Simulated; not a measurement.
# P2Sr2Ag2, r2SCAN: a self-consistent calculation at fixed positions

Program: an electronic-structure code (development build), plane waves with its own PAW datasets. The cell is disordered. It was generated, and needn't be a real material.

## Input

Lengths are in Å, energies in eV and positions fractional. Keys for the starting density, mixing and convergence are left out.

```yaml
crystal:
  lattice:
    - [5.060031, 0.647453, -0.938043]
    - [0.224502, 6.806765, 0.355861]
    - [0.613627, -0.510973, 4.463797]
  atoms:
    - { symbol: P, position: [0.28859, 0.467045, 0.249138] }
    - { symbol: P, position: [0.733303, 0.170597, 0.346787] }
    - { symbol: Sr, position: [0.763593, 0.495151, 0.949926] }
    - { symbol: Sr, position: [0.253327, 0.163375, 0.657417] }
    - { symbol: Ag, position: [0.802272, 0.943764, 0.856705] }
    - { symbol: Ag, position: [0.309852, 0.835052, 0.135026] }
kpoints:
  mp_grid: { grid: [4, 3, 4], shift: [0.5, 0.0, 0.0] }
magnetization:
  spin_polarized: false
scf:
  occupations: { method: fermi_dirac }
  lower_state_search: "off"
hamiltonian:
  pseudopotentials: { kind: paw }
  xc: r2scan
basis:
  ecutwfc: 500
```

## Result

- Free energy: -23837.8947 eV per cell, -3972.9825 eV per atom (its zero depends on the PAW datasets)
- Energy extrapolated to zero smearing: -23837.8604 eV per cell
- Valence electrons: 68
- k-points at the start of the run: 24
- Spin: not polarised

Electrons near each atom are the smooth valence density's integral over a sphere (radii in Å: P 1.39, Sr 1.40, Ag 1.40). The spheres may overlap, only waves up to 11 Å⁻¹ are summed, and the values aren't ionic charges.

| Atom | Electrons |
|---|---|
| P 1 | 4.38 |
| P 2 | 4.34 |
| Sr 3 | 8.07 |
| Sr 4 | 8.12 |
| Ag 5 | 18.04 |
| Ag 6 | 18.01 |

Long-wave Fourier components of the smooth valence density, as the integral over the cell of the density times exp(-iG·r), in electrons:

| h k l | d, Å | Re | Im |
|---|---|---|---|
| 0 1 0 | 6.737 | 19.1 | 9.19 |
| 1 0 0 | 5.123 | -1.51 | 0.19 |
| 0 0 1 | 4.521 | 20.9 | 2.14 |
| 1 1 0 | 4.395 | 5.87 | -1.43 |
| 0 1 -1 | 3.841 | -1.73 | 7.90 |
| 1 -1 0 | 3.821 | -2.25 | 3.71 |
| 0 1 1 | 3.673 | 12.4 | 22.4 |
| 1 0 -1 | 3.482 | 17.5 | -1.82 |
| 0 2 0 | 3.369 | 7.46 | 15.6 |
| 1 0 1 | 3.305 | -17.0 | 13.9 |
| 1 1 -1 | 3.279 | 18.1 | 8.84 |
| 1 1 1 | 3.037 | -5.43 | -13.3 |
| 1 2 0 | 3.022 | 5.76 | 17.7 |
| 1 -1 -1 | 2.935 | -1.37 | -17.5 |

This state isn't known to be the ground state.
